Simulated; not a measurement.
# H2, PBE: a self-consistent calculation at fixed positions

Program: an electronic-structure code (development build), plane waves with its own PAW datasets. The system is an isolated atom, molecule or cluster in a periodic box.

## Input

Lengths are in Å, energies in eV and positions fractional. Keys for the starting density, mixing and convergence are left out.

```yaml
crystal:
  lattice:
    - [10.785207, 0.0, 0.0]
    - [0.0, 8.768763, 0.0]
    - [0.0, 0.0, 8.804187]
  atoms:
    - { symbol: H, position: [0.076457, 0.849869, 0.347329] }
    - { symbol: H, position: [0.026477, 0.803356, 0.290405] }
kpoints:
  mp_grid: { grid: [1, 1, 1], shift: [0.0, 0.0, 0.0] }
magnetization:
  spin_polarized: false
scf:
  occupations: { method: fermi_dirac, width: 0.0104 }
  lower_state_search: "off"
hamiltonian:
  pseudopotentials: { kind: paw }
  xc: pbe
basis:
  ecutwfc: 420
```

## Result

- Free energy: -31.6250 eV per cell, -15.8125 eV per atom (its zero depends on the PAW datasets)
- Energy extrapolated to zero smearing: -31.6250 eV per cell
- Valence electrons: 2
- k-points at the start of the run: 1
- Spin: not polarised

Electrons near each atom are the smooth valence density's integral over a sphere (radii in Å: H 0.66). The spheres may overlap, only waves up to 11 Å⁻¹ are summed, and the values aren't ionic charges.

| Atom | Electrons |
|---|---|
| H 1 | 0.70 |
| H 2 | 0.70 |

Long-wave Fourier components of the smooth valence density, as its integral over the cell times exp(-iG·r), in electrons:

| h k l | d, Å | Re | Im |
|---|---|---|---|
| 1 0 0 | 10.785 | 1.81 | -0.61 |
| 0 0 1 | 8.804 | -0.78 | -1.70 |
| 0 1 0 | 8.769 | 0.87 | 1.66 |
| 1 0 1 | 6.820 | -1.20 | -1.28 |
| 1 0 -1 | 6.820 | -0.20 | 1.80 |
| 1 1 0 | 6.804 | 1.27 | 1.22 |
| 1 -1 0 | 6.804 | 0.28 | -1.79 |
| 0 1 1 | 6.213 | 1.05 | -1.37 |
| 0 1 -1 | 6.213 | -1.78 | 0.09 |
| 2 0 0 | 5.393 | 1.33 | -1.00 |
| 1 1 1 | 5.384 | 0.52 | -1.51 |
| 1 1 -1 | 5.384 | -1.59 | 0.62 |
| 1 -1 1 | 5.384 | -1.63 | 0.46 |
| 1 -1 -1 | 5.384 | 1.41 | 0.95 |

This state isn't known to be the ground state.
